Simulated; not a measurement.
# K7H7, r2SCAN: a self-consistent calculation at fixed positions

Program: an electronic-structure code (development build), plane waves with its own PAW datasets. The cell is a slab in vacuum. It was generated, and needn't be a real material.

## Input

Lengths are in Å, energies in eV and positions fractional. Keys for the starting density, mixing and convergence are left out.

```yaml
crystal:
  lattice:
    - [5.884739, 0.0, 0.0]
    - [-0.038822, 4.180601, 0.0]
    - [0.0, 0.0, 22.562155]
  atoms:
    - { symbol: K, position: [0.240128, 0.249417, 0.04237] }
    - { symbol: K, position: [0.755045, 0.77968, 0.145296] }
    - { symbol: K, position: [0.22575, 0.2266, 0.211979] }
    - { symbol: K, position: [0.731242, 0.757418, 0.305542] }
    - { symbol: K, position: [0.237985, 0.238707, 0.39039] }
    - { symbol: K, position: [0.719037, 0.744858, 0.500847] }
    - { symbol: K, position: [0.151211, 0.202033, 0.592285] }
    - { symbol: H, position: [0.784928, 0.189357, 0.047003] }
    - { symbol: H, position: [0.26609, 0.745306, 0.137251] }
    - { symbol: H, position: [0.705175, 0.225915, 0.229679] }
    - { symbol: H, position: [0.232679, 0.716557, 0.312041] }
    - { symbol: H, position: [0.75997, 0.229199, 0.403367] }
    - { symbol: H, position: [0.19416, 0.738998, 0.502028] }
    - { symbol: H, position: [0.70846, 0.189747, 0.583054] }
kpoints:
  mp_grid: { grid: [3, 4, 1], shift: [0.0, 0.5, 0.0] }
magnetization:
  spin_polarized: false
scf:
  occupations: { method: fermi_dirac, width: 0.0836 }
  lower_state_search: "off"
hamiltonian:
  pseudopotentials: { kind: paw }
  xc: r2scan
basis:
  ecutwfc: 500
```

## Result

- Free energy: -10911.3233 eV per cell, -779.3802 eV per atom (its zero depends on the PAW datasets)
- Energy extrapolated to zero smearing: -10911.3233 eV per cell
- Valence electrons: 70
- k-points at the start of the run: 6
- Spin: not polarised

Electrons near each atom are the smooth valence density's integral over a sphere (radii in Å: K 1.40, H 0.66). The spheres may overlap, only waves up to 11 Å⁻¹ are summed, and the values aren't ionic charges.

| Atom | Electrons |
|---|---|
| K 1 | 7.80 |
| K 2 | 7.82 |
| K 3 | 7.82 |
| K 4 | 7.82 |
| K 5 | 7.81 |
| K 6 | 7.82 |
| K 7 | 7.81 |
| H 8 | 0.58 |
| H 9 | 0.61 |
| H 10 | 0.62 |
| H 11 | 0.60 |
| H 12 | 0.59 |
| H 13 | 0.59 |
| H 14 | 0.59 |

Long-wave Fourier components of the smooth valence density, as its integral over the cell times exp(-iG·r), in electrons:

| h k l | d, Å | Re | Im |
|---|---|---|---|
| 0 0 1 | 22.562 | -11.5 | -30.1 |
| 0 0 2 | 11.281 | 5.66 | -11.6 |
| 0 0 3 | 7.521 | -3.46 | 2.19 |
| 1 0 0 | 5.885 | 4.39 | -4.49 |
| 1 0 1 | 5.694 | 0.24 | -1.79 |
| 1 0 -1 | 5.694 | -3.22 | -4.50 |
| 0 0 4 | 5.641 | -1.72 | -8.54 |
| 1 0 2 | 5.217 | -1.05 | -7.00 |
| 1 0 -2 | 5.217 | 3.33 | 1.27 |
| 1 0 3 | 4.634 | -0.40 | -6.99 |
| 1 0 -3 | 4.634 | 2.42 | -12.2 |
| 0 0 5 | 4.512 | 6.61 | 2.48 |
| 0 1 0 | 4.181 | 5.34 | -7.08 |
| 0 1 1 | 4.111 | 1.95 | -3.72 |

This state isn't known to be the ground state.
